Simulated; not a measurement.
# CuRh, a composed functional: a self-consistent calculation at fixed positions

Program: an electronic-structure code (development build), plane waves with its own PAW datasets. The system is an isolated atom, molecule or cluster in a periodic box.

## Input

Lengths are in Å, energies in eV and positions fractional. Keys for the starting density, mixing and convergence are left out.

```yaml
crystal:
  lattice:
    - [11.714768, 0.0, 0.0]
    - [0.0, 8.351981, 0.0]
    - [0.0, 0.0, 9.859712]
  atoms:
    - { symbol: Cu, position: [0.653273735, 0.46836234, 0.408577718], spin: 1.0 }
    - { symbol: Rh, position: [0.346726265, 0.53163766, 0.591422282], spin: 3.0 }
kpoints:
  mp_grid: { grid: [1, 1, 1], shift: [0, 0, 0] }
magnetization:
  spin_polarized: true
scf:
  occupations: { method: fermi_dirac }
hamiltonian:
  pseudopotentials: { kind: paw }
  xc: { preset: r2scan0, exx: 0.193 }
basis:
  ecutwfc: 500
```

## Result

- Free energy: -13035.8656 eV per cell, -6517.9328 eV per atom (its zero depends on the PAW datasets)
- Energy extrapolated to zero smearing: -13035.8656 eV per cell
- Valence electrons: 36
- k-points at the start of the run: 1
- Spin: collinear
- Total spin moment of the cell: about 2.0 μB

Electrons near each atom are the smooth valence density's integral over a sphere (radii in Å: Cu 1.40, Rh 1.40). The spheres may overlap, only waves up to 11 Å⁻¹ are summed, and the values aren't ionic charges. The spin moments are the program's own, from other spheres that don't overlap.

| Atom | Electrons | Spin moment, μB |
|---|---|---|
| Cu 1 | 17.93 | -0.62 |
| Rh 2 | 15.59 | 2.51 |

Long-wave Fourier components of the smooth valence density, as its integral over the cell times exp(-iG·r), in electrons:

| h k l | d, Å | Re | Im |
|---|---|---|---|
| 1 0 0 | 11.715 | -20.0 | 1.83 |
| 0 0 1 | 9.860 | -29.1 | -1.25 |
| 0 1 0 | 8.352 | -33.4 | -0.47 |
| 1 0 1 | 7.543 | 31.2 | -0.94 |
| 1 0 -1 | 7.543 | 1.21 | -2.49 |
| 1 1 0 | 6.801 | 24.0 | -1.78 |
| 1 -1 0 | 6.801 | 13.3 | -2.36 |
| 0 1 1 | 6.373 | 23.5 | 1.85 |
| 0 1 -1 | 6.373 | 30.6 | -0.97 |
| 2 0 0 | 5.857 | -11.2 | -2.58 |
| 1 1 1 | 5.598 | -31.5 | 0.53 |
| 1 1 -1 | 5.598 | -7.42 | 2.72 |
| 1 -1 1 | 5.598 | -26.7 | 1.55 |
| 1 -1 -1 | 5.598 | 5.20 | 2.76 |

This state isn't known to be the ground state.
